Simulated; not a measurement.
# Cd5Ho2, PBE: a self-consistent calculation at fixed positions

Program: an electronic-structure code (development build), plane waves with its own PAW datasets. The cell is a crystal's, with a point defect. It was generated, and needn't be a real material.

## Input

Lengths are in Å, energies in eV and positions fractional. Keys for the starting density, mixing and convergence are left out.

```yaml
crystal:
  lattice:
    - [8.559708, -0.074916, -0.081687]
    - [-0.037458, 4.339211, 0.000762]
    - [-0.040843, 0.000762, 4.321753]
  atoms:
    - { symbol: Cd, position: [0.997544, 0.492653, 0.523434] }
    - { symbol: Cd, position: [0.249893, 0.997325, 0.498053] }
    - { symbol: Cd, position: [0.742174, 0.994853, 0.524676] }
    - { symbol: Cd, position: [0.241801, 0.463318, 0.99209] }
    - { symbol: Cd, position: [0.752722, 0.512038, 0.006763] }
    - { symbol: Ho, position: [0.992839, 0.994724, 0.013836] }
    - { symbol: Ho, position: [0.497802, 0.007789, 0.009218] }
kpoints:
  mp_grid: { grid: [2, 4, 4], shift: [0.5, 0.0, 0.0] }
magnetization:
  spin_polarized: false
scf:
  occupations: { method: fermi_dirac }
  lower_state_search: "off"
hamiltonian:
  pseudopotentials: { kind: paw }
  xc: pbe
basis:
  ecutwfc: 420
```

## Result

- Free energy: -63905.9121 eV per cell, -9129.4160 eV per atom (its zero depends on the PAW datasets)
- Energy extrapolated to zero smearing: -63905.1921 eV per cell
- Valence electrons: 142
- k-points at the start of the run: 16
- Spin: not polarised

Electrons near each atom are the smooth valence density's integral over a sphere (radii in Å: Cd 1.40, Ho 1.40). The spheres may overlap, only waves up to 11 Å⁻¹ are summed, and the values aren't ionic charges.

| Atom | Electrons |
|---|---|
| Cd 1 | 18.93 |
| Cd 2 | 18.89 |
| Cd 3 | 18.90 |
| Cd 4 | 18.90 |
| Cd 5 | 18.90 |
| Ho 6 | 19.13 |
| Ho 7 | 19.00 |

Long-wave Fourier components of the smooth valence density, as its integral over the cell times exp(-iG·r), in electrons:

| h k l | d, Å | Re | Im |
|---|---|---|---|
| 1 0 0 | 8.558 | 19.3 | 0.90 |
| 0 1 0 | 4.339 | 17.3 | -2.71 |
| 0 0 1 | 4.321 | 17.0 | 2.43 |
| 2 0 0 | 4.279 | -15.6 | -0.28 |
| 1 -1 0 | 3.897 | -12.3 | -0.54 |
| 1 0 -1 | 3.887 | -12.4 | -1.25 |
| 1 1 0 | 3.843 | -22.2 | 0.23 |
| 1 0 1 | 3.828 | -14.6 | 2.21 |
| 2 -1 0 | 3.073 | 13.7 | 0.18 |
| 2 0 -1 | 3.070 | 13.4 | 3.60 |
| 0 1 1 | 3.062 | -12.7 | -4.49 |
| 0 1 -1 | 3.062 | -13.2 | -0.22 |
| 2 1 0 | 3.020 | 12.9 | 1.28 |
| 2 0 1 | 3.012 | 13.9 | -0.39 |

This state isn't known to be the ground state.
